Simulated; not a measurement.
# Ca2Sn2Si2O10, a composed functional: a self-consistent calculation at fixed positions

Program: an electronic-structure code (development build), plane waves with its own PAW datasets. The cell is strained, with displaced atoms. It was generated, and needn't be a real material.

## Input

Lengths are in Å, energies in eV and positions fractional. Keys for the starting density, mixing and convergence are left out.

```yaml
crystal:
  lattice:
    - [-7.205867, 0.013224, 0.014663]
    - [-1.329067, -4.502718, 3.088209]
    - [-1.345476, 4.503053, 3.081608]
  atoms:
    - { symbol: Ca, position: [0.733896, 0.841739, 0.171293] }
    - { symbol: Ca, position: [0.248842, 0.172078, 0.842343] }
    - { symbol: Sn, position: [0.501603, 0.489195, 0.49422] }
    - { symbol: Sn, position: [0.004135, 0.499304, 0.490951] }
    - { symbol: Si, position: [0.260153, 0.817007, 0.173143] }
    - { symbol: Si, position: [0.746398, 0.191735, 0.823866] }
    - { symbol: O, position: [0.252046, 0.414437, 0.583953] }
    - { symbol: O, position: [0.741078, 0.599864, 0.420334] }
    - { symbol: O, position: [0.091366, 0.101539, 0.245556] }
    - { symbol: O, position: [0.404845, 0.755401, 0.895693] }
    - { symbol: O, position: [0.9085, 0.898205, 0.750911] }
    - { symbol: O, position: [0.587566, 0.240324, 0.111663] }
    - { symbol: O, position: [0.631311, 0.176243, 0.595327] }
    - { symbol: O, position: [0.877939, 0.396546, 0.822777] }
    - { symbol: O, position: [0.370614, 0.81634, 0.396662] }
    - { symbol: O, position: [0.136025, 0.594218, 0.172877] }
kpoints:
  mp_grid: { grid: [3, 4, 4], shift: [0.5, 0.0, 0.0] }
magnetization:
  spin_polarized: false
scf:
  occupations: { method: fermi_dirac, width: 0.0276 }
  lower_state_search: "off"
hamiltonian:
  pseudopotentials: { kind: paw }
  xc: { exchange: r2scan, correlation: pbe }
basis:
  ecutwfc: 500
```

## Result

- Free energy: -22702.8529 eV per cell, -1418.9283 eV per atom (its zero depends on the PAW datasets)
- Energy extrapolated to zero smearing: -22702.8529 eV per cell
- Valence electrons: 116
- k-points at the start of the run: 26
- Spin: not polarised

Electrons near each atom are the smooth valence density's integral over a sphere (radii in Å: Ca 1.40, Sn 1.40, Si 1.40, O 0.95). The spheres may overlap, only waves up to 11 Å⁻¹ are summed, and the values aren't ionic charges.

| Atom | Electrons |
|---|---|
| Ca 1 | 8.47 |
| Ca 2 | 8.45 |
| Sn 3 | 12.78 |
| Sn 4 | 12.57 |
| Si 5 | 7.31 |
| Si 6 | 6.73 |
| O 7 | 5.88 |
| O 8 | 5.84 |
| O 9 | 5.89 |
| O 10 | 5.96 |
| O 11 | 5.87 |
| O 12 | 5.91 |
| O 13 | 5.88 |
| O 14 | 5.87 |
| O 15 | 5.89 |
| O 16 | 5.87 |

Long-wave Fourier components of the smooth valence density, as its integral over the cell times exp(-iG·r), in electrons:

| h k l | d, Å | Re | Im |
|---|---|---|---|
| 1 0 0 | 6.606 | -1.32 | -0.79 |
| 0 1 0 | 5.090 | -16.4 | -0.83 |
| 0 0 1 | 5.083 | -16.8 | -1.56 |
| 1 0 1 | 4.888 | 2.89 | 0.25 |
| 1 1 0 | 4.878 | -3.27 | 0.95 |
| 0 1 -1 | 4.503 | 10.9 | -0.22 |
| 1 -1 1 | 3.728 | -1.87 | 1.06 |
| 1 1 -1 | 3.714 | 1.06 | -1.68 |
| 1 -1 0 | 3.514 | -1.23 | 1.94 |
| 1 0 -1 | 3.506 | 1.59 | -2.40 |
| 1 1 1 | 3.353 | -0.41 | -0.85 |
| 2 0 1 | 3.318 | -31.0 | 0.21 |
| 2 1 0 | 3.310 | -28.6 | -1.26 |
| 2 0 0 | 3.303 | -0.08 | -1.99 |

This state isn't known to be the ground state.
